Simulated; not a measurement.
# Li2S2O6F2, PBE: a self-consistent calculation at fixed positions

Program: an electronic-structure code (development build), plane waves with its own PAW datasets. The cell is a slab in vacuum. It was generated, and needn't be a real material.

## Input

Lengths are in Å, energies in eV and positions fractional. Keys for the starting density, mixing and convergence are left out.

```yaml
crystal:
  lattice:
    - [4.987081, 0.0, 0.0]
    - [-0.000652, 5.732146, 0.0]
    - [0.0, 0.0, 22.49430359]
  atoms:
    - { symbol: Li, position: [0.015228, 0.218086, 0.42445021] }
    - { symbol: Li, position: [0.007574, 0.874155, 0.52007418] }
    - { symbol: S, position: [0.737521, 0.372378, 0.54267853] }
    - { symbol: S, position: [0.26935, 0.717531, 0.39618331] }
    - { symbol: O, position: [0.780426, 0.592562, 0.52946254] }
    - { symbol: O, position: [0.211661, 0.874444, 0.58950179] }
    - { symbol: O, position: [0.230267, 0.480612, 0.41665748] }
    - { symbol: O, position: [0.773612, 0.313066, 0.60381669] }
    - { symbol: F, position: [0.421428, 0.353173, 0.54130326] }
    - { symbol: F, position: [0.589881, 0.735353, 0.40125822] }
    - { symbol: O, position: [0.817867, 0.189912, 0.50651345] }
    - { symbol: O, position: [0.171644, 0.898335, 0.43665311] }
kpoints:
  mp_grid: { grid: [4, 3, 1], shift: [0.5, 0.5, 0.0] }
magnetization:
  spin_polarized: false
scf:
  occupations: { method: fermi_dirac }
hamiltonian:
  pseudopotentials: { kind: paw }
  xc: pbe
basis:
  ecutwfc: 420
efield:
  axis: 3
  dipole_correction: true
  amplitude: 0.148
```

## Result

- Free energy: -7227.4169 eV per cell, -602.2847 eV per atom (its zero depends on the PAW datasets)
- Energy extrapolated to zero smearing: -7227.2090 eV per cell
- Valence electrons: 68
- k-points at the start of the run: 6
- Spin: not polarised

Electrons near each atom are the smooth valence density's integral over a sphere (radii in Å: Li 1.40, S 1.32, O 0.95, F 0.96). The spheres may overlap, only waves up to 11 Å⁻¹ are summed, and the values aren't ionic charges.

| Atom | Electrons |
|---|---|
| Li 1 | 3.09 |
| Li 2 | 3.37 |
| S 3 | 11.45 |
| S 4 | 8.57 |
| O 5 | 6.18 |
| O 6 | 5.16 |
| O 7 | 5.97 |
| O 8 | 5.90 |
| F 9 | 6.83 |
| F 10 | 6.79 |
| O 11 | 6.09 |
| O 12 | 5.96 |

Long-wave Fourier components of the smooth valence density, as its integral over the cell times exp(-iG·r), in electrons:

| h k l | d, Å | Re | Im |
|---|---|---|---|
| 0 0 1 | 22.494 | -60.6 | -2.30 |
| 0 0 2 | 11.247 | 41.2 | 2.84 |
| 0 0 3 | 7.498 | -17.0 | -0.79 |
| 0 1 0 | 5.732 | -8.29 | 1.31 |
| 0 0 4 | 5.624 | -3.83 | -3.40 |
| 0 1 1 | 5.555 | 16.5 | 0.23 |
| 0 1 -1 | 5.555 | -1.63 | -0.03 |
| 0 1 2 | 5.107 | -19.6 | -3.16 |
| 0 1 -2 | 5.107 | 9.30 | -4.08 |
| 1 0 0 | 4.987 | 1.33 | 0.08 |
| 1 0 1 | 4.869 | -8.82 | 0.27 |
| 1 0 -1 | 4.869 | 5.46 | -2.29 |
| 1 0 2 | 4.559 | 14.5 | 2.09 |
| 1 0 -2 | 4.559 | -9.42 | 4.88 |

This state isn't known to be the ground state.
